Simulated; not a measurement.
# Y2C, a composed functional: a self-consistent calculation at fixed positions

Program: an electronic-structure code (development build), plane waves with its own PAW datasets. The cell is a known structure type with other elements put in, then strained and with its atoms displaced. It was generated, and needn't be a real material.

## Input

Lengths are in Å, energies in eV and positions fractional. Keys for the starting density, mixing and convergence are left out.

```yaml
crystal:
  lattice:
    - [3.576977, -0.051705, 0.00403]
    - [-1.833266, 3.170899, -0.015698]
    - [0.006418, -0.025163, 5.791273]
  atoms:
    - { symbol: "Y", position: [0.344079, 0.656564, 0.262074] }
    - { symbol: "Y", position: [0.653079, 0.317269, 0.717828] }
    - { symbol: C, position: [0.991942, 0.004317, 0.994698] }
kpoints:
  mp_grid: { grid: [4, 4, 2], shift: [0, 0, 0] }
magnetization:
  spin_polarized: false
scf:
  occupations: { method: fermi_dirac, width: 0.011 }
hamiltonian:
  pseudopotentials: { kind: paw }
  xc:
    exchange: pbe
    correlation: pbe
    exx: { coeff: 0.145, omega: 0.176 }
basis:
  ecutwfc: 420
```

## Result

The hybrid ran on the mesh above. Its free energy and density were then corrected to a 6×6×3 mesh, by adding the change that a PBE run showed between the two meshes.

- Free energy: -7950.4996 eV per cell, -2650.1665 eV per atom (its zero depends on the PAW datasets)
- Valence electrons: 26
- k-points at the start of the run: 20
- Spin: not polarised

Electrons near each atom are the smooth valence density's integral over a sphere (radii in Å: Y 1.40, C 1.06). The spheres may overlap, only waves up to 11 Å⁻¹ are summed, and the values aren't ionic charges.

| Atom | Electrons |
|---|---|
| Y 1 | 8.92 |
| Y 2 | 8.89 |
| C 3 | 3.51 |

Long-wave Fourier components of the smooth valence density, as its integral over the cell times exp(-iG·r), in electrons:

| h k l | d, Å | Re | Im |
|---|---|---|---|
| 0 0 1 | 5.791 | 1.31 | -0.03 |
| 1 -1 0 | 3.147 | -2.25 | 0.58 |
| 0 1 0 | 3.144 | -2.65 | -0.49 |
| 1 0 0 | 3.071 | -3.48 | 0.07 |
| 0 0 2 | 2.896 | -7.19 | -1.07 |
| 0 1 -1 | 2.773 | -5.59 | -0.30 |
| 1 -1 1 | 2.772 | 11.1 | 0.18 |
| 1 -1 -1 | 2.758 | -5.73 | 1.18 |
| 0 1 1 | 2.753 | 10.9 | 1.25 |
| 1 0 -1 | 2.716 | 10.4 | -0.39 |
| 1 0 1 | 2.710 | -4.89 | -0.32 |
| 0 1 -2 | 2.139 | 5.93 | -0.30 |
| 1 -1 2 | 2.138 | 2.43 | 0.25 |
| 1 -1 -2 | 2.124 | 5.61 | -0.88 |

This state isn't known to be the ground state.
